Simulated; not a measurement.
# IrF6BaNi, PBE: a self-consistent calculation at fixed positions

Program: an electronic-structure code (development build), plane waves with its own PAW datasets. The cell is a crystal's, with a point defect. It was generated, and needn't be a real material.

## Input

Lengths are in Å, energies in eV and positions fractional. Keys for the starting density, mixing and convergence are left out.

```yaml
crystal:
  lattice:
    - [3.780121, 2.170698, 2.481896]
    - [-3.738477, 2.077104, 2.500776]
    - [-0.060233, -4.266588, 2.507869]
  atoms:
    - { symbol: Ir, position: [0.97168, 0.999324, 0.974048] }
    - { symbol: F, position: [0.224502, 0.329332, 0.924876] }
    - { symbol: F, position: [0.924723, 0.233507, 0.317522] }
    - { symbol: F, position: [0.336636, 0.937598, 0.26372] }
    - { symbol: F, position: [0.77629, 0.674586, 0.117329] }
    - { symbol: F, position: [0.063652, 0.753248, 0.690444] }
    - { symbol: F, position: [0.677051, 0.080308, 0.786333] }
    - { symbol: Ba, position: [0.486069, 0.454749, 0.494825] }
    - { symbol: Ni, position: [0.530681, 0.011447, 0.053717] }
kpoints:
  mp_grid: { grid: [4, 4, 4], shift: [0.5, 0.5, 0.0] }
magnetization:
  spin_polarized: false
scf:
  occupations: { method: fermi_dirac }
  lower_state_search: "off"
hamiltonian:
  pseudopotentials: { kind: paw }
  xc: pbe
basis:
  ecutwfc: 420
```

## Result

- Free energy: -28571.0377 eV per cell, -3174.5597 eV per atom (its zero depends on the PAW datasets)
- Energy extrapolated to zero smearing: -28571.0050 eV per cell
- Valence electrons: 87
- k-points at the start of the run: 32
- Spin: not polarised

Electrons near each atom are the smooth valence density's integral over a sphere (radii in Å: Ir 1.40, F 0.96, Ba 1.40, Ni 1.38). The spheres may overlap, only waves up to 11 Å⁻¹ are summed, and the values aren't ionic charges.

| Atom | Electrons |
|---|---|
| Ir 1 | 16.86 |
| F 2 | 6.73 |
| F 3 | 6.72 |
| F 4 | 6.96 |
| F 5 | 6.72 |
| F 6 | 6.75 |
| F 7 | 7.05 |
| Ba 8 | 7.34 |
| Ni 9 | 20.18 |

Long-wave Fourier components of the smooth valence density, as its integral over the cell times exp(-iG·r), in electrons:

| h k l | d, Å | Re | Im |
|---|---|---|---|
| 1 0 0 | 4.915 | -1.01 | 5.53 |
| 0 1 0 | 4.874 | 29.5 | -3.37 |
| 0 0 1 | 4.873 | 28.4 | -4.81 |
| 1 -1 0 | 3.758 | -3.05 | 2.79 |
| 1 0 -1 | 3.746 | -2.53 | -1.81 |
| 0 1 -1 | 3.666 | 26.0 | 2.25 |
| 0 1 1 | 3.261 | 23.0 | -4.22 |
| 1 0 1 | 3.231 | -0.14 | 12.1 |
| 1 1 0 | 3.224 | -5.60 | 7.65 |
| 1 -1 -1 | 3.009 | 1.72 | 0.33 |
| 1 -1 1 | 2.944 | 1.07 | 10.0 |
| 1 1 -1 | 2.933 | 3.80 | -1.34 |
| 1 1 1 | 2.497 | -33.0 | 12.2 |
| 2 0 0 | 2.457 | 12.9 | -0.50 |

This state isn't known to be the ground state.
